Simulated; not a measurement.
# Ba2Zn2F8, a composed functional: a self-consistent calculation at fixed positions

Program: an electronic-structure code (development build), plane waves with its own PAW datasets. The cell is strained, with displaced atoms. It was generated, and needn't be a real material.

## Input

Lengths are in Å, energies in eV and positions fractional. Keys for the starting density, mixing and convergence are left out.

```yaml
crystal:
  lattice:
    - [4.255851, -0.001282, -0.00297]
    - [2.130148, -7.358857, 0.005751]
    - [0.004137, 0.005815, -5.906422]
  atoms:
    - { symbol: Ba, position: [0.885113, 0.30215, 0.551679] }
    - { symbol: Ba, position: [0.153378, 0.717925, 0.032273] }
    - { symbol: Zn, position: [0.423424, 0.187179, 0.005559] }
    - { symbol: Zn, position: [0.60893, 0.814574, 0.496546] }
    - { symbol: F, position: [0.33551, 0.385372, 0.780051] }
    - { symbol: F, position: [0.706149, 0.606081, 0.300378] }
    - { symbol: F, position: [0.333952, 0.327467, 0.253448] }
    - { symbol: F, position: [0.669443, 0.673649, 0.758278] }
    - { symbol: F, position: [0.473003, 0.058999, 0.658138] }
    - { symbol: F, position: [0.540168, 0.925103, 0.175196] }
    - { symbol: F, position: [0.91669, 0.148385, 0.989103] }
    - { symbol: F, position: [0.069804, 0.844219, 0.479686] }
kpoints:
  mp_grid: { grid: [5, 3, 3], shift: [0.5, 0.0, 0.5] }
magnetization:
  spin_polarized: false
scf:
  occupations: { method: fermi_dirac }
  lower_state_search: "off"
hamiltonian:
  pseudopotentials: { kind: paw }
  xc: { exchange: { b88: 0.78, slater: 0.22 }, correlation: pbe }
basis:
  ecutwfc: 420
```

## Result

- Free energy: -24886.8662 eV per cell, -2073.9055 eV per atom (its zero depends on the PAW datasets)
- Energy extrapolated to zero smearing: -24886.8662 eV per cell
- Valence electrons: 100
- k-points at the start of the run: 23
- Spin: not polarised

Electrons near each atom are the smooth valence density's integral over a sphere (radii in Å: Ba 1.40, Zn 1.40, F 0.96). The spheres may overlap, only waves up to 11 Å⁻¹ are summed, and the values aren't ionic charges.

| Atom | Electrons |
|---|---|
| Ba 1 | 7.34 |
| Ba 2 | 7.31 |
| Zn 3 | 11.74 |
| Zn 4 | 11.86 |
| F 5 | 6.72 |
| F 6 | 6.72 |
| F 7 | 6.75 |
| F 8 | 6.73 |
| F 9 | 6.69 |
| F 10 | 6.70 |
| F 11 | 6.69 |
| F 12 | 6.69 |

Long-wave Fourier components of the smooth valence density, as its integral over the cell times exp(-iG·r), in electrons:

| h k l | d, Å | Re | Im |
|---|---|---|---|
| 0 1 0 | 7.358 | 7.91 | 0.78 |
| 0 0 1 | 5.906 | -1.04 | -0.31 |
| 0 1 -1 | 4.611 | -4.34 | -15.9 |
| 0 1 1 | 4.602 | 5.75 | -17.4 |
| 1 1 0 | 4.089 | -21.4 | 1.70 |
| 1 0 0 | 4.088 | -21.0 | 2.47 |
| 0 2 0 | 3.679 | -21.6 | 1.95 |
| 1 0 1 | 3.364 | -1.25 | -11.9 |
| 1 1 1 | 3.363 | 3.09 | 13.5 |
| 1 1 -1 | 3.361 | 4.23 | 10.9 |
| 1 0 -1 | 3.358 | -1.54 | -10.9 |
| 1 2 0 | 3.216 | 9.28 | 0.12 |
| 1 -1 0 | 3.214 | 10.0 | -0.72 |
| 0 2 -1 | 3.126 | -7.15 | -20.0 |

This state isn't known to be the ground state.
